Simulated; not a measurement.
# Pt2Sn4, a composed functional: a self-consistent calculation at fixed positions

Program: an electronic-structure code (development build), plane waves with its own PAW datasets. The cell is strained, with displaced atoms. It was generated, and needn't be a real material.

## Input

Lengths are in Å, energies in eV and positions fractional. Keys for the starting density, mixing and convergence are left out.

```yaml
crystal:
  lattice:
    - [-6.597154, 3.260513, 3.262171]
    - [3.322269, 0.033848, 3.275707]
    - [3.334261, 3.310026, 0.021856]
  atoms:
    - { symbol: Pt, position: [0.990592, 0.026526, 0.016448] }
    - { symbol: Pt, position: [0.496338, 0.50045, 0.496563] }
    - { symbol: Sn, position: [0.117377, 0.396543, 0.352894] }
    - { symbol: Sn, position: [0.618255, 0.891517, 0.866649] }
    - { symbol: Sn, position: [0.366764, 0.166422, 0.082427] }
    - { symbol: Sn, position: [0.873336, 0.624472, 0.642644] }
kpoints:
  mp_grid: { grid: [3, 5, 5], shift: [0.0, 0.5, 0.0] }
magnetization:
  spin_polarized: false
scf:
  occupations: { method: fermi_dirac }
  lower_state_search: "off"
hamiltonian:
  pseudopotentials: { kind: paw }
  xc: { exchange: { b88: 0.63, slater: 0.37 }, correlation: pbe }
basis:
  ecutwfc: 420
```

## Result

- Free energy: -48675.2208 eV per cell, -8112.5368 eV per atom (its zero depends on the PAW datasets)
- Energy extrapolated to zero smearing: -48675.1850 eV per cell
- Valence electrons: 92
- k-points at the start of the run: 38
- Spin: not polarised

Electrons near each atom are the smooth valence density's integral over a sphere (radii in Å: Pt 1.40, Sn 1.40). The spheres may overlap, only waves up to 11 Å⁻¹ are summed, and the values aren't ionic charges.

| Atom | Electrons |
|---|---|
| Pt 1 | 17.03 |
| Pt 2 | 17.00 |
| Sn 3 | 12.22 |
| Sn 4 | 12.22 |
| Sn 5 | 12.21 |
| Sn 6 | 12.23 |

Long-wave Fourier components of the smooth valence density, as its integral over the cell times exp(-iG·r), in electrons:

| h k l | d, Å | Re | Im |
|---|---|---|---|
| 1 0 0 | 7.572 | 0.40 | 0.29 |
| 1 -1 -1 | 4.011 | -1.56 | 4.07 |
| 0 0 1 | 3.970 | 3.00 | 0.61 |
| 0 1 0 | 3.940 | -2.42 | -3.52 |
| 0 1 1 | 3.831 | 25.3 | -3.23 |
| 1 0 -1 | 3.797 | 26.0 | 2.41 |
| 2 0 0 | 3.786 | 26.5 | 2.16 |
| 1 -1 0 | 3.779 | 25.5 | 3.44 |
| 2 -1 -1 | 3.313 | -12.2 | 0.82 |
| 1 0 1 | 3.289 | -10.8 | -4.31 |
| 1 1 0 | 3.267 | -11.3 | 1.95 |
| 1 1 1 | 3.029 | -1.51 | -3.33 |
| 2 0 -1 | 3.013 | 1.91 | 3.35 |
| 2 -1 0 | 3.008 | -2.30 | 0.44 |

This state isn't known to be the ground state.
